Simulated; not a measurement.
# ZnGd, PBE: a self-consistent calculation at fixed positions

Program: an electronic-structure code (development build), plane waves with its own PAW datasets. The cell is a crystal's, with a point defect. It was generated, and needn't be a real material.

## Input

Lengths are in Å, energies in eV and positions fractional. Keys for the starting density, mixing and convergence are left out.

```yaml
crystal:
  lattice:
    - [3.641468, 0.011793, 0.041649]
    - [0.011793, 3.591282, -0.109684]
    - [0.041649, -0.109684, 3.563565]
  atoms:
    - { symbol: Zn, position: [0.970378, 0.00614, 0.022566] }
    - { symbol: Gd, position: [0.485428, 0.476777, 0.507936] }
kpoints:
  mp_grid: { grid: [5, 5, 5], shift: [0.0, 0.5, 0.5] }
magnetization:
  spin_polarized: false
scf:
  occupations: { method: fermi_dirac }
  lower_state_search: "off"
hamiltonian:
  pseudopotentials: { kind: paw }
  xc: pbe
basis:
  ecutwfc: 420
```

## Result

- Free energy: -12644.9828 eV per cell, -6322.4914 eV per atom (its zero depends on the PAW datasets)
- Energy extrapolated to zero smearing: -12644.5816 eV per cell
- Valence electrons: 30
- k-points at the start of the run: 63
- Spin: not polarised

Electrons near each atom are the smooth valence density's integral over a sphere (radii in Å: Zn 1.40, Gd 1.40). The spheres may overlap, only waves up to 11 Å⁻¹ are summed, and the values aren't ionic charges.

| Atom | Electrons |
|---|---|
| Zn 1 | 11.21 |
| Gd 2 | 15.90 |

Long-wave Fourier components of the smooth valence density, as its integral over the cell times exp(-iG·r), in electrons:

| h k l | d, Å | Re | Im |
|---|---|---|---|
| 1 0 0 | 3.641 | -2.94 | 0.62 |
| 0 1 0 | 3.586 | -2.65 | -2.12 |
| 0 0 1 | 3.558 | -2.81 | -0.72 |
| 0 1 -1 | 2.607 | 16.7 | 2.59 |
| 1 0 1 | 2.575 | 16.8 | 0.72 |
| 1 1 0 | 2.565 | 16.4 | 3.26 |
| 1 -1 0 | 2.545 | 16.4 | 1.21 |
| 1 0 -1 | 2.515 | 16.0 | 3.69 |
| 0 1 1 | 2.452 | 15.9 | -0.50 |
| 1 -1 1 | 2.131 | -0.72 | 1.32 |
| 1 1 -1 | 2.108 | -0.66 | -0.18 |
| 1 1 1 | 2.054 | -0.42 | -1.27 |
| 1 -1 -1 | 2.014 | -0.87 | 2.31 |
| 2 0 0 | 1.820 | 11.0 | 3.16 |

This state isn't known to be the ground state.
